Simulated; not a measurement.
# Sc3SnB, r2SCAN: a self-consistent calculation at fixed positions

Program: an electronic-structure code (development build), plane waves with its own PAW datasets. The cell is strained, with displaced atoms. It was generated, and needn't be a real material.

## Input

Lengths are in Å, energies in eV and positions fractional. Keys for the starting density, mixing and convergence are left out.

```yaml
crystal:
  lattice:
    - [4.748722, -0.049161, 0.023489]
    - [-0.049161, 4.628763, -0.028146]
    - [0.023489, -0.028146, 4.60296]
  atoms:
    - { symbol: Sc, position: [0.981392, 0.495413, 0.507698] }
    - { symbol: Sc, position: [0.495107, 0.020118, 0.491397] }
    - { symbol: Sc, position: [0.540138, 0.51552, 0.963763] }
    - { symbol: Sn, position: [0.005559, 0.993976, 0.979434] }
    - { symbol: B, position: [0.504897, 0.498026, 0.495749] }
kpoints:
  mp_grid: { grid: [4, 4, 4], shift: [0.0, 0.0, 0.0] }
magnetization:
  spin_polarized: false
scf:
  occupations: { method: fermi_dirac, width: 0.0757 }
  lower_state_search: "off"
hamiltonian:
  pseudopotentials: { kind: paw }
  xc: r2scan
basis:
  ecutwfc: 500
```

## Result

- Free energy: -12620.0270 eV per cell, -2524.0054 eV per atom (its zero depends on the PAW datasets)
- Energy extrapolated to zero smearing: -12620.0152 eV per cell
- Valence electrons: 50
- k-points at the start of the run: 36
- Spin: not polarised

Electrons near each atom are the smooth valence density's integral over a sphere (radii in Å: Sc 1.40, Sn 1.40, B 1.15). The spheres may overlap, only waves up to 11 Å⁻¹ are summed, and the values aren't ionic charges.

| Atom | Electrons |
|---|---|
| Sc 1 | 9.56 |
| Sc 2 | 9.59 |
| Sc 3 | 9.63 |
| Sn 4 | 12.33 |
| B 5 | 3.01 |

Long-wave Fourier components of the smooth valence density, as its integral over the cell times exp(-iG·r), in electrons:

| h k l | d, Å | Re | Im |
|---|---|---|---|
| 1 0 0 | 4.748 | 0.33 | 2.57 |
| 0 1 0 | 4.628 | 0.08 | -0.12 |
| 0 0 1 | 4.603 | -0.16 | 3.23 |
| 1 -1 0 | 3.349 | 4.03 | -3.52 |
| 1 0 1 | 3.321 | 3.92 | 1.06 |
| 1 0 -1 | 3.288 | 4.66 | 0.30 |
| 0 1 -1 | 3.283 | 4.32 | 3.10 |
| 1 1 0 | 3.280 | 3.60 | -2.66 |
| 0 1 1 | 3.244 | 3.79 | 1.00 |
| 1 -1 1 | 2.728 | 23.3 | 2.35 |
| 1 -1 -1 | 2.688 | 22.6 | -2.15 |
| 1 1 -1 | 2.673 | 21.9 | -3.72 |
| 1 1 1 | 2.669 | 22.9 | 0.60 |
| 2 0 0 | 2.374 | 21.5 | -1.57 |

This state isn't known to be the ground state.
